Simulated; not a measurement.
# LuF6Cr, a composed functional: a self-consistent calculation at fixed positions

Program: an electronic-structure code (development build), plane waves with its own PAW datasets. The cell is a known structure type with other elements put in, then strained and with its atoms displaced. It was generated, and needn't be a real material.

## Input

Lengths are in Å, energies in eV and positions fractional. Keys for the starting density, mixing and convergence are left out.

```yaml
crystal:
  lattice:
    - [3.427077, 2.049808, 2.26693]
    - [-3.401913, 2.017183, 2.257098]
    - [-0.015672, -4.046959, 2.244044]
  atoms:
    - { symbol: Lu, position: [0.498954, 0.506365, 0.496412] }
    - { symbol: F, position: [0.259737, 0.87061, 0.254563] }
    - { symbol: F, position: [0.268486, 0.272868, 0.887887] }
    - { symbol: F, position: [0.898162, 0.270316, 0.273621] }
    - { symbol: F, position: [0.761049, 0.114819, 0.734863] }
    - { symbol: F, position: [0.117981, 0.755718, 0.752411] }
    - { symbol: F, position: [0.747006, 0.719252, 0.120507] }
    - { symbol: Cr, position: [0.99877, 2.4e-05, 0.023582] }
kpoints:
  mp_grid: { grid: [4, 4, 4], shift: [0.5, 0.5, 0.0] }
magnetization:
  spin_polarized: false
scf:
  occupations: { method: cold, width: 0.0147 }
  lower_state_search: "off"
hamiltonian:
  pseudopotentials: { kind: paw }
  xc: { exchange: r2scan, correlation: pbe }
basis:
  ecutwfc: 500
```

## Result

- Free energy: -22987.4587 eV per cell, -2873.4323 eV per atom (its zero depends on the PAW datasets)
- Energy extrapolated to zero smearing: -22987.4585 eV per cell
- Valence electrons: 81
- k-points at the start of the run: 32
- Spin: not polarised

Electrons near each atom are the smooth valence density's integral over a sphere (radii in Å: Lu 1.40, F 0.96, Cr 1.40). The spheres may overlap, only waves up to 11 Å⁻¹ are summed, and the values aren't ionic charges.

| Atom | Electrons |
|---|---|
| Lu 1 | 22.32 |
| F 2 | 6.86 |
| F 3 | 6.78 |
| F 4 | 6.84 |
| F 5 | 6.82 |
| F 6 | 6.83 |
| F 7 | 6.82 |
| Cr 8 | 16.59 |

Long-wave Fourier components of the smooth valence density, as its integral over the cell times exp(-iG·r), in electrons:

| h k l | d, Å | Re | Im |
|---|---|---|---|
| 0 0 1 | 4.510 | -1.22 | -2.27 |
| 1 0 0 | 4.492 | -0.02 | -0.54 |
| 0 1 0 | 4.461 | -2.57 | 1.20 |
| 1 0 -1 | 3.500 | 23.4 | 0.02 |
| 0 1 -1 | 3.471 | 22.0 | -0.29 |
| 1 -1 0 | 3.414 | 23.9 | 0.73 |
| 1 1 0 | 2.964 | 29.5 | -1.22 |
| 1 0 1 | 2.939 | 28.0 | -1.78 |
| 0 1 1 | 2.938 | 28.0 | 0.67 |
| 1 1 -1 | 2.779 | 1.43 | 1.49 |
| 1 -1 -1 | 2.729 | 1.60 | -1.35 |
| 1 -1 1 | 2.716 | 0.68 | -2.93 |
| 1 1 1 | 2.256 | -29.3 | 1.06 |
| 0 0 2 | 2.255 | 4.42 | -0.75 |

This state isn't known to be the ground state.
